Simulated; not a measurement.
# C4La2B4, PBE: a self-consistent calculation at fixed positions

Program: an electronic-structure code (development build), plane waves with its own PAW datasets. The cell matches entry 2107218 of the Crystallography Open Database, at 0.970 times its volume per atom.

## Input

Lengths are in Å, energies in eV and positions fractional. Keys for the starting density, mixing and convergence are left out.

```yaml
crystal:
  lattice:
    - [3.783673, 0.0, 0.0]
    - [0.0, 3.783673, 0.0]
    - [0.0, 0.0, 7.844652]
  atoms:
    - { symbol: C, position: [0.173, 0.5, 0.25] }
    - { symbol: C, position: [0.5, 0.827, 0.75] }
    - { symbol: C, position: [0.827, 0.5, 0.25] }
    - { symbol: C, position: [0.5, 0.173, 0.75] }
    - { symbol: La, position: [0.0, 0.0, 0.0] }
    - { symbol: La, position: [0.0, 0.0, 0.5] }
    - { symbol: B, position: [0.5, 0.226, 0.25] }
    - { symbol: B, position: [0.226, 0.5, 0.75] }
    - { symbol: B, position: [0.5, 0.774, 0.25] }
    - { symbol: B, position: [0.774, 0.5, 0.75] }
kpoints:
  mp_grid: { grid: [5, 5, 3], shift: [0.0, 0.0, 0.5] }
magnetization:
  spin_polarized: false
scf:
  occupations: { method: fermi_dirac }
  lower_state_search: "off"
hamiltonian:
  pseudopotentials: { kind: paw }
  xc: pbe
basis:
  ecutwfc: 420
```

## Result

- Free energy: -14130.1197 eV per cell, -1413.0120 eV per atom (its zero depends on the PAW datasets)
- Energy extrapolated to zero smearing: -14130.0740 eV per cell
- Valence electrons: 50
- k-points at the start of the run: 12
- Spin: not polarised

Electrons near each atom are the smooth valence density's integral over a sphere (radii in Å: C 1.06, La 1.40, B 1.15). The spheres may overlap, only waves up to 11 Å⁻¹ are summed, and the values aren't ionic charges.

| Atom | Electrons |
|---|---|
| C 1 | 4.63 |
| C 2 | 4.63 |
| C 3 | 4.63 |
| C 4 | 4.63 |
| La 5 | 8.36 |
| La 6 | 8.36 |
| B 7 | 3.56 |
| B 8 | 3.56 |
| B 9 | 3.56 |
| B 10 | 3.56 |

Long-wave Fourier components of the smooth valence density, as its integral over the cell times exp(-iG·r), in electrons:

| h k l | d, Å | Re | Im |
|---|---|---|---|
| 0 0 2 | 3.922 | -7.74 | 0.00 |
| 0 1 0 | 3.784 | 5.04 | 0.00 |
| 1 0 0 | 3.784 | 5.04 | 0.00 |
| 0 1 1 | 3.408 | 0.00 | 3.76 |
| 0 1 -1 | 3.408 | 0.00 | -3.76 |
| 1 0 1 | 3.408 | 0.00 | -3.76 |
| 1 0 -1 | 3.408 | 0.00 | 3.76 |
| 0 1 2 | 2.723 | 11.0 | 0.00 |
| 0 1 -2 | 2.723 | 11.0 | 0.00 |
| 1 0 2 | 2.723 | 11.0 | 0.00 |
| 1 0 -2 | 2.723 | 11.0 | 0.00 |
| 1 1 0 | 2.675 | 1.59 | 0.00 |
| 1 -1 0 | 2.675 | 1.59 | 0.00 |
| 1 1 2 | 2.210 | 7.54 | 0.00 |

This state isn't known to be the ground state.
